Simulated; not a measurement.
# PtF6CaO, a composed functional: a self-consistent calculation at fixed positions

Program: an electronic-structure code (development build), plane waves with its own PAW datasets. The cell is a crystal's, with a point defect. It was generated, and needn't be a real material.

## Input

Lengths are in Å, energies in eV and positions fractional. Keys for the starting density, mixing and convergence are left out.

```yaml
crystal:
  lattice:
    - [5.404654, 0.02105, 0.027423]
    - [-2.684097, 4.708823, -0.035658]
    - [-2.670467, 1.538764, 5.079769]
  atoms:
    - { symbol: Pt, position: [0.004494, 0.996399, 0.00356] }
    - { symbol: F, position: [0.261352, 0.090602, 0.801623] }
    - { symbol: F, position: [0.900191, 0.349676, 0.801304] }
    - { symbol: F, position: [0.648584, 0.760856, 0.785419] }
    - { symbol: F, position: [0.751731, 0.901709, 0.194451] }
    - { symbol: F, position: [0.081835, 0.642742, 0.193253] }
    - { symbol: F, position: [0.357529, 0.226984, 0.21264] }
    - { symbol: Ca, position: [0.505686, 0.502554, 0.483535] }
    - { symbol: O, position: [0.249812, 0.725834, 0.841418] }
kpoints:
  mp_grid: { grid: [4, 4, 4], shift: [0.0, 0.5, 0.0] }
magnetization:
  spin_polarized: false
scf:
  occupations: { method: fermi_dirac }
  lower_state_search: "off"
hamiltonian:
  pseudopotentials: { kind: paw }
  xc: { exchange: rpbe, correlation: lda }
basis:
  ecutwfc: 420
```

## Result

- Free energy: -19961.1878 eV per cell, -2217.9098 eV per atom (its zero depends on the PAW datasets)
- Energy extrapolated to zero smearing: -19961.1018 eV per cell
- Valence electrons: 76
- k-points at the start of the run: 32
- Spin: not polarised

Electrons near each atom are the smooth valence density's integral over a sphere (radii in Å: Pt 1.40, F 0.96, Ca 1.40, O 0.95). The spheres may overlap, only waves up to 11 Å⁻¹ are summed, and the values aren't ionic charges.

| Atom | Electrons |
|---|---|
| Pt 1 | 17.64 |
| F 2 | 6.69 |
| F 3 | 6.71 |
| F 4 | 6.73 |
| F 5 | 6.77 |
| F 6 | 6.76 |
| F 7 | 6.76 |
| Ca 8 | 8.34 |
| O 9 | 5.25 |

Long-wave Fourier components of the smooth valence density, as its integral over the cell times exp(-iG·r), in electrons:

| h k l | d, Å | Re | Im |
|---|---|---|---|
| 0 0 1 | 5.100 | 21.4 | 3.49 |
| 0 1 0 | 4.521 | 9.90 | 5.84 |
| 1 0 0 | 4.503 | 9.06 | -4.52 |
| 1 -1 -1 | 4.454 | 7.32 | 5.21 |
| 1 -1 0 | 4.013 | 18.5 | -1.34 |
| 1 0 -1 | 4.001 | 21.2 | -2.89 |
| 0 1 1 | 4.000 | 19.9 | 2.74 |
| 0 1 -1 | 2.985 | 16.9 | 2.89 |
| 1 0 1 | 2.974 | 17.2 | -2.74 |
| 1 -1 -2 | 2.941 | 14.4 | 3.33 |
| 1 1 0 | 2.728 | 3.34 | 0.26 |
| 1 -2 -1 | 2.710 | 5.14 | 0.77 |
| 2 -1 -1 | 2.702 | 4.36 | 0.79 |
| 1 -1 1 | 2.576 | -0.06 | -4.42 |

This state isn't known to be the ground state.
